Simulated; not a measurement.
# In4Fe4, r2SCAN: a self-consistent calculation at fixed positions

Program: an electronic-structure code (development build), plane waves with its own PAW datasets. The cell is a known structure type with other elements put in, then strained and with its atoms displaced. It was generated, and needn't be a real material.

## Input

Lengths are in Å, energies in eV and positions fractional. Keys for the starting density, mixing and convergence are left out.

```yaml
crystal:
  lattice:
    - [4.717954, -0.06771, 0.013156]
    - [-0.055206, 4.00013, -0.103948]
    - [0.019945, -0.193276, 7.266997]
  atoms:
    - { symbol: In, position: [0.237756, 0.398803, 0.201949] }
    - { symbol: In, position: [0.8133, 0.518646, 0.798175] }
    - { symbol: Fe, position: [0.225585, 0.984704, 0.42791] }
    - { symbol: Fe, position: [0.768675, 0.963355, 0.545554] }
    - { symbol: In, position: [0.263068, 0.06364, 0.716898] }
    - { symbol: In, position: [0.82996, 0.929937, 0.226286] }
    - { symbol: Fe, position: [0.02517, 0.455402, 0.499864] }
    - { symbol: Fe, position: [0.462636, 0.526378, 0.516511] }
kpoints:
  mp_grid: { grid: [4, 5, 3], shift: [0.0, 0.5, 0.0] }
magnetization:
  spin_polarized: false
scf:
  occupations: { method: fermi_dirac, width: 0.0309 }
  lower_state_search: "off"
hamiltonian:
  pseudopotentials: { kind: paw }
  xc: r2scan
basis:
  ecutwfc: 500
```

## Result

- Free energy: -40381.4978 eV per cell, -5047.6872 eV per atom (its zero depends on the PAW datasets)
- Energy extrapolated to zero smearing: -40381.4830 eV per cell
- Valence electrons: 116
- k-points at the start of the run: 31
- Spin: not polarised

Electrons near each atom are the smooth valence density's integral over a sphere (radii in Å: In 1.40, Fe 1.40). The spheres may overlap, only waves up to 11 Å⁻¹ are summed, and the values aren't ionic charges.

| Atom | Electrons |
|---|---|
| In 1 | 11.78 |
| In 2 | 11.63 |
| Fe 3 | 17.01 |
| Fe 4 | 16.42 |
| In 5 | 11.97 |
| In 6 | 11.73 |
| Fe 7 | 16.90 |
| Fe 8 | 16.51 |

Long-wave Fourier components of the smooth valence density, as its integral over the cell times exp(-iG·r), in electrons:

| h k l | d, Å | Re | Im |
|---|---|---|---|
| 0 0 1 | 7.260 | -51.6 | -0.93 |
| 1 0 0 | 4.716 | 12.7 | -7.34 |
| 0 1 0 | 3.995 | 0.61 | -1.30 |
| 1 0 1 | 3.963 | -10.4 | 3.02 |
| 1 0 -1 | 3.947 | 7.48 | 11.4 |
| 0 0 2 | 3.630 | 12.8 | -5.56 |
| 0 1 -1 | 3.580 | -4.31 | 2.45 |
| 0 1 1 | 3.425 | -3.07 | -7.09 |
| 1 -1 0 | 3.091 | 15.6 | 5.15 |
| 1 1 0 | 3.007 | -10.2 | -0.34 |
| 1 -1 1 | 2.890 | 11.8 | -14.7 |
| 1 0 2 | 2.883 | 2.23 | 2.58 |
| 1 0 -2 | 2.870 | -8.17 | -4.24 |
| 1 1 -1 | 2.815 | -19.4 | 4.78 |

This state isn't known to be the ground state.
